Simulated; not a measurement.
# S8Cd2Al4, r2SCAN: a self-consistent calculation at fixed positions

Program: an electronic-structure code (development build), plane waves with its own PAW datasets. The cell is a slab in vacuum. It was generated, and needn't be a real material.

## Input

Lengths are in Å, energies in eV and positions fractional. Keys for the starting density, mixing and convergence are left out.

```yaml
crystal:
  lattice:
    - [6.77855, 0.0, 0.0]
    - [-2.429133, 5.154043, 0.0]
    - [0.0, 0.0, 25.39122881]
  atoms:
    - { symbol: S, position: [0.197298, 0.329206, 0.33476127] }
    - { symbol: S, position: [0.750393, 0.13781, 0.52191792] }
    - { symbol: S, position: [0.621127, 0.055385, 0.37715797] }
    - { symbol: S, position: [0.10828, 0.728552, 0.56897146] }
    - { symbol: S, position: [0.950763, 0.648005, 0.42079414] }
    - { symbol: S, position: [0.534781, 0.49117, 0.62297958] }
    - { symbol: S, position: [0.369975, 0.416139, 0.46590567] }
    - { symbol: S, position: [0.909074, 0.22757, 0.66523873] }
    - { symbol: Cd, position: [0.892083, 0.468196, 0.34870369] }
    - { symbol: Cd, position: [0.437678, 0.194489, 0.53728394] }
    - { symbol: Al, position: [0.292616, 0.165146, 0.39582675] }
    - { symbol: Al, position: [0.862215, 0.905737, 0.5972172] }
    - { symbol: Al, position: [0.636003, 0.753736, 0.44138718] }
    - { symbol: Al, position: [0.258547, 0.578793, 0.63405187] }
kpoints:
  mp_grid: { grid: [3, 4, 1], shift: [0.5, 0.0, 0.0] }
magnetization:
  spin_polarized: false
scf:
  occupations: { method: fermi_dirac }
  lower_state_search: "off"
hamiltonian:
  pseudopotentials: { kind: paw }
  xc: r2scan
efield:
  axis: 3
  dipole_correction: true
basis:
  ecutwfc: 500
```

## Result

- Free energy: -25951.1044 eV per cell, -1853.6503 eV per atom (its zero depends on the PAW datasets)
- Energy extrapolated to zero smearing: -25951.1038 eV per cell
- Valence electrons: 100
- k-points at the start of the run: 7
- Spin: not polarised

Electrons near each atom are the smooth valence density's integral over a sphere (radii in Å: S 1.32, Cd 1.40, Al 1.40). The spheres may overlap, only waves up to 11 Å⁻¹ are summed, and the values aren't ionic charges.

| Atom | Electrons |
|---|---|
| S 1 | 5.43 |
| S 2 | 5.29 |
| S 3 | 5.36 |
| S 4 | 5.31 |
| S 5 | 5.57 |
| S 6 | 5.37 |
| S 7 | 5.64 |
| S 8 | 5.20 |
| Cd 9 | 19.07 |
| Cd 10 | 18.85 |
| Al 11 | 2.30 |
| Al 12 | 1.80 |
| Al 13 | 2.08 |
| Al 14 | 2.08 |

Long-wave Fourier components of the smooth valence density, as its integral over the cell times exp(-iG·r), in electrons:

| h k l | d, Å | Re | Im |
|---|---|---|---|
| 0 0 1 | 25.391 | -77.0 | -11.3 |
| 0 0 2 | 12.696 | 26.6 | 10.2 |
| 0 0 3 | 8.464 | 13.1 | 4.75 |
| 0 0 4 | 6.348 | -19.1 | -22.6 |
| 1 0 0 | 6.132 | -0.54 | 5.81 |
| 1 0 1 | 5.960 | 13.3 | -13.9 |
| 1 0 -1 | 5.960 | 1.08 | 10.3 |
| 1 0 2 | 5.521 | -29.9 | 9.73 |
| 1 0 -2 | 5.521 | -10.6 | -23.4 |
| 1 -1 0 | 5.180 | -13.8 | -17.9 |
| 0 1 0 | 5.154 | -16.2 | -26.1 |
| 0 0 5 | 5.078 | 0.08 | 30.3 |
| 1 -1 1 | 5.076 | 5.06 | 29.0 |
| 1 -1 -1 | 5.076 | 11.4 | 6.43 |

This state isn't known to be the ground state.
